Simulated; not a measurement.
# Ce2Sb2, r2SCAN: a self-consistent calculation at fixed positions

Program: an electronic-structure code (development build), plane waves with its own PAW datasets. The cell is a known structure type with other elements put in, at an estimated volume. It was generated, and needn't be a real material.

## Input

Lengths are in Å, energies in eV and positions fractional. Keys for the starting density, mixing and convergence are left out.

```yaml
crystal:
  lattice:
    - [3.18107136, 3.18107136, 0.0]
    - [-3.18107136, 3.18107136, 0.0]
    - [0.0, 0.0, 6.36214273]
  atoms:
    - { symbol: Ce, position: [0.0, 0.0, 0.0], spin: 1.0 }
    - { symbol: Ce, position: [0.5, 0.5, 0.5], spin: -1.0 }
    - { symbol: Sb, position: [0.0, 0.0, 0.5] }
    - { symbol: Sb, position: [0.5, 0.5, 0.0] }
kpoints:
  mp_grid: { grid: [4, 4, 3], shift: [0.0, 0.0, 0.0] }
magnetization:
  spin_polarized: true
scf:
  occupations: { method: fermi_dirac }
hamiltonian:
  pseudopotentials: { kind: paw }
  xc: r2scan
basis:
  ecutwfc: 500
```

## Result

- Free energy: -26183.2650 eV per cell, -6545.8163 eV per atom (its zero depends on the PAW datasets)
- Energy extrapolated to zero smearing: -26183.2246 eV per cell
- Valence electrons: 54
- k-points at the start of the run: 26 (the crystal's symmetry wasn't imposed)
- Spin: collinear
- Total spin moment of the cell: about 0.0 μB

Electrons near each atom are the smooth valence density's integral over a sphere (radii in Å: Ce 1.40, Sb 1.40). The spheres may overlap, only waves up to 11 Å⁻¹ are summed, and the values aren't ionic charges. The spin moments are the program's own, from other spheres that don't overlap.

| Atom | Electrons | Spin moment, μB |
|---|---|---|
| Ce 1 | 9.28 | 0.95 |
| Ce 2 | 9.28 | -0.95 |
| Sb 3 | 13.34 | 0.02 |
| Sb 4 | 13.34 | -0.02 |

Long-wave Fourier components of the smooth valence density, as its integral over the cell times exp(-iG·r), in electrons:

| h k l | d, Å | Re | Im |
|---|---|---|---|
| 0 1 1 | 3.673 | -8.71 | 0.00 |
| 0 1 -1 | 3.673 | -8.71 | 0.00 |
| 1 0 1 | 3.673 | -8.71 | 0.00 |
| 1 0 -1 | 3.673 | -8.71 | 0.00 |
| 0 0 2 | 3.181 | 28.7 | 0.00 |
| 1 1 0 | 3.181 | 28.7 | 0.00 |
| 1 -1 0 | 3.181 | 28.7 | 0.00 |
| 1 1 2 | 2.249 | 18.1 | 0.00 |
| 1 1 -2 | 2.249 | 18.1 | 0.00 |
| 1 -1 2 | 2.249 | 18.1 | 0.00 |
| 1 -1 -2 | 2.249 | 18.1 | 0.00 |
| 0 2 0 | 2.249 | 18.1 | 0.00 |
| 2 0 0 | 2.249 | 18.1 | 0.00 |
| 0 1 3 | 1.918 | -8.34 | 0.00 |

This state isn't known to be the ground state. An open f shell has many self-consistent states, and a run often ends in a higher one.
